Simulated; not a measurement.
# Zr3Mo8, r2SCAN: a self-consistent calculation at fixed positions

Program: an electronic-structure code (development build), plane waves with its own PAW datasets. The cell is a crystal's, with a point defect. It was generated, and needn't be a real material.

## Input

Lengths are in Å, energies in eV and positions fractional. Keys for the starting density, mixing and convergence are left out.

```yaml
crystal:
  lattice:
    - [-3.840937, -0.066488, 3.796732]
    - [3.954391, 0.060937, 3.910186]
    - [0.127425, 7.799467, -0.005551]
  atoms:
    - { symbol: Zr, position: [0.992869, 0.022058, 0.006913] }
    - { symbol: Zr, position: [0.995875, 0.534814, 0.249197] }
    - { symbol: Zr, position: [0.494351, 0.024406, 0.746507] }
    - { symbol: Mo, position: [0.998972, 0.250415, 0.63587] }
    - { symbol: Mo, position: [0.483682, 0.742341, 0.124099] }
    - { symbol: Mo, position: [0.246121, 0.495388, 0.886446] }
    - { symbol: Mo, position: [0.757689, 0.011591, 0.373092] }
    - { symbol: Mo, position: [0.242234, 0.999698, 0.381045] }
    - { symbol: Mo, position: [0.747295, 0.490677, 0.884073] }
    - { symbol: Mo, position: [0.999918, 0.753224, 0.621217] }
    - { symbol: Mo, position: [0.492521, 0.234474, 0.150094] }
kpoints:
  mp_grid: { grid: [4, 3, 3], shift: [0.0, 0.0, 0.0] }
magnetization:
  spin_polarized: false
scf:
  occupations: { method: gaussian, width: 0.0182 }
  lower_state_search: "off"
hamiltonian:
  pseudopotentials: { kind: paw }
  xc: r2scan
basis:
  ecutwfc: 500
```

## Result

- Free energy: -52320.3830 eV per cell, -4756.3985 eV per atom (its zero depends on the PAW datasets)
- Energy extrapolated to zero smearing: -52320.3816 eV per cell
- Valence electrons: 148
- k-points at the start of the run: 19
- Spin: not polarised

Electrons near each atom are the smooth valence density's integral over a sphere (radii in Å: Zr 1.40, Mo 1.40). The spheres may overlap, only waves up to 11 Å⁻¹ are summed, and the values aren't ionic charges.

| Atom | Electrons |
|---|---|
| Zr 1 | 9.86 |
| Zr 2 | 9.84 |
| Zr 3 | 9.80 |
| Mo 4 | 12.63 |
| Mo 5 | 12.63 |
| Mo 6 | 12.70 |
| Mo 7 | 12.76 |
| Mo 8 | 12.74 |
| Mo 9 | 12.63 |
| Mo 10 | 12.61 |
| Mo 11 | 12.72 |

Long-wave Fourier components of the smooth valence density, as its integral over the cell times exp(-iG·r), in electrons:

| h k l | d, Å | Re | Im |
|---|---|---|---|
| 0 0 1 | 7.796 | 10.2 | -2.30 |
| 0 1 0 | 5.560 | 10.2 | -2.50 |
| 1 0 0 | 5.399 | 10.6 | -1.32 |
| 0 1 1 | 4.574 | -20.0 | -13.5 |
| 1 0 -1 | 4.490 | -19.6 | -13.7 |
| 0 1 -1 | 4.481 | -25.3 | 12.0 |
| 1 0 1 | 4.389 | -20.2 | 12.6 |
| 0 0 2 | 3.898 | -8.25 | -0.68 |
| 1 -1 0 | 3.895 | -8.25 | -1.86 |
| 1 1 0 | 3.852 | -5.01 | 1.60 |
| 1 -1 -1 | 3.531 | 7.09 | 3.32 |
| 1 1 -1 | 3.457 | 3.41 | -0.86 |
| 1 1 1 | 3.451 | 8.13 | -2.92 |
| 1 -1 1 | 3.440 | 4.05 | 3.39 |

This state isn't known to be the ground state.
